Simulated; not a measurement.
# HfMnV2As2, a composed functional: a self-consistent calculation at fixed positions

Program: an electronic-structure code (development build), plane waves with its own PAW datasets. The cell is a crystal's, with a point defect. It was generated, and needn't be a real material.

## Input

Lengths are in Å, energies in eV and positions fractional. Keys for the starting density, mixing and convergence are left out.

```yaml
crystal:
  lattice:
    - [3.80877, 0.009309, 0.058438]
    - [0.009309, 3.800068, 0.045073]
    - [0.101788, 0.078508, 6.6605]
  atoms:
    - { symbol: Hf, position: [0.98934, 0.499693, 0.37163] }
    - { symbol: Mn, position: [0.508012, 0.996277, 0.659698] }
    - { symbol: V, position: [0.972712, 0.998171, 0.005469] }
    - { symbol: V, position: [0.502469, 0.495101, 0.995102] }
    - { symbol: As, position: [0.983392, 0.503578, 0.736799] }
    - { symbol: As, position: [0.512229, 0.993679, 0.273485] }
kpoints:
  mp_grid: { grid: [5, 5, 3], shift: [0.5, 0.0, 0.0] }
magnetization:
  spin_polarized: false
scf:
  occupations: { method: fermi_dirac }
  lower_state_search: "off"
hamiltonian:
  pseudopotentials: { kind: paw }
  xc: { exchange: r2scan, correlation: pbe }
basis:
  ecutwfc: 500
```

## Result

- Free energy: -35197.5039 eV per cell, -5866.2506 eV per atom (its zero depends on the PAW datasets)
- Energy extrapolated to zero smearing: -35197.4102 eV per cell
- Valence electrons: 97
- k-points at the start of the run: 38
- Spin: not polarised

Electrons near each atom are the smooth valence density's integral over a sphere (radii in Å: Hf 1.40, Mn 1.40, V 1.40, As 1.40). The spheres may overlap, only waves up to 11 Å⁻¹ are summed, and the values aren't ionic charges.

| Atom | Electrons |
|---|---|
| Hf 1 | 24.06 |
| Mn 2 | 14.31 |
| V 3 | 12.33 |
| V 4 | 12.32 |
| As 5 | 14.57 |
| As 6 | 14.56 |

Long-wave Fourier components of the smooth valence density, as its integral over the cell times exp(-iG·r), in electrons:

| h k l | d, Å | Re | Im |
|---|---|---|---|
| 0 0 1 | 6.657 | -3.43 | -5.33 |
| 1 0 0 | 3.807 | 7.88 | 5.88 |
| 0 1 0 | 3.799 | -8.08 | 0.77 |
| 1 0 1 | 3.349 | -6.16 | -1.73 |
| 0 1 1 | 3.334 | 6.16 | 0.45 |
| 0 0 2 | 3.328 | -8.39 | 9.67 |
| 0 1 -1 | 3.267 | 6.18 | -1.20 |
| 1 0 -1 | 3.262 | -6.40 | 2.34 |
| 1 1 0 | 2.695 | -29.3 | 0.26 |
| 1 -1 0 | 2.683 | -29.1 | 0.45 |
| 1 0 2 | 2.545 | 2.38 | 18.2 |
| 0 1 2 | 2.533 | -2.85 | -21.2 |
| 1 1 1 | 2.532 | 32.1 | 5.19 |
| 1 -1 1 | 2.493 | 32.4 | 4.17 |

This state isn't known to be the ground state.
